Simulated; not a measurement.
# Sn4Cu4La2, a composed functional: a self-consistent calculation at fixed positions

Program: an electronic-structure code (development build), plane waves with its own PAW datasets. The cell is a slab in vacuum. It was generated, and needn't be a real material.

## Input

Lengths are in Å, energies in eV and positions fractional. Keys for the starting density, mixing and convergence are left out.

```yaml
crystal:
  lattice:
    - [10.700223, 0.0, 0.0]
    - [-0.114591, 4.55589, 0.0]
    - [0.0, 0.0, 11.783979]
  atoms:
    - { symbol: Sn, position: [0.88415, 0.986391, 0.100544] }
    - { symbol: Sn, position: [0.123082, 0.488735, 0.285185] }
    - { symbol: Cu, position: [0.623391, 0.000777, 0.098915] }
    - { symbol: Cu, position: [0.370901, 0.492062, 0.292584] }
    - { symbol: La, position: [0.247304, 0.008795, 0.098997] }
    - { symbol: La, position: [0.758998, 0.475168, 0.279923] }
    - { symbol: Sn, position: [0.488873, 0.00407, 0.273183] }
    - { symbol: Sn, position: [0.499395, 0.499031, 0.094208] }
    - { symbol: Cu, position: [0.993754, 0.992813, 0.281513] }
    - { symbol: Cu, position: [0.99022, 0.497638, 0.098248] }
kpoints:
  mp_grid: { grid: [2, 4, 1], shift: [0.5, 0.0, 0.0] }
magnetization:
  spin_polarized: false
scf:
  occupations: { method: gaussian, width: 0.1142 }
  lower_state_search: "off"
hamiltonian:
  pseudopotentials: { kind: paw }
  xc: { exchange: r2scan, correlation: pbesol }
basis:
  ecutwfc: 500
```

## Result

- Free energy: -63282.2302 eV per cell, -6328.2230 eV per atom (its zero depends on the PAW datasets)
- Energy extrapolated to zero smearing: -63282.2265 eV per cell
- Valence electrons: 154
- k-points at the start of the run: 4
- Spin: not polarised

Electrons near each atom are the smooth valence density's integral over a sphere (radii in Å: Sn 1.40, Cu 1.40, La 1.40). The spheres may overlap, only waves up to 11 Å⁻¹ are summed, and the values aren't ionic charges.

| Atom | Electrons |
|---|---|
| Sn 1 | 12.39 |
| Sn 2 | 12.32 |
| Cu 3 | 18.47 |
| Cu 4 | 18.44 |
| La 5 | 8.09 |
| La 6 | 8.08 |
| Sn 7 | 12.37 |
| Sn 8 | 12.30 |
| Cu 9 | 18.50 |
| Cu 10 | 18.49 |

Long-wave Fourier components of the smooth valence density, as its integral over the cell times exp(-iG·r), in electrons:

| h k l | d, Å | Re | Im |
|---|---|---|---|
| 0 0 1 | 11.784 | 45.2 | -116 |
| 1 0 0 | 10.697 | 4.70 | -0.04 |
| 1 0 1 | 7.920 | -4.12 | 10.6 |
| 1 0 -1 | 7.920 | 6.02 | 18.9 |
| 0 0 2 | 5.892 | -39.1 | -36.3 |
| 2 0 0 | 5.348 | 43.7 | 5.72 |
| 1 0 2 | 5.161 | 17.1 | 14.0 |
| 1 0 -2 | 5.161 | -22.1 | 16.7 |
| 2 0 1 | 4.870 | 21.9 | -38.6 |
| 2 0 -1 | 4.870 | 8.21 | 27.0 |
| 0 1 0 | 4.556 | 0.09 | -2.00 |
| 0 1 1 | 4.249 | 5.40 | 1.97 |
| 0 1 -1 | 4.249 | 9.23 | -0.85 |
| 1 -1 0 | 4.230 | 0.69 | 22.9 |

This state isn't known to be the ground state.
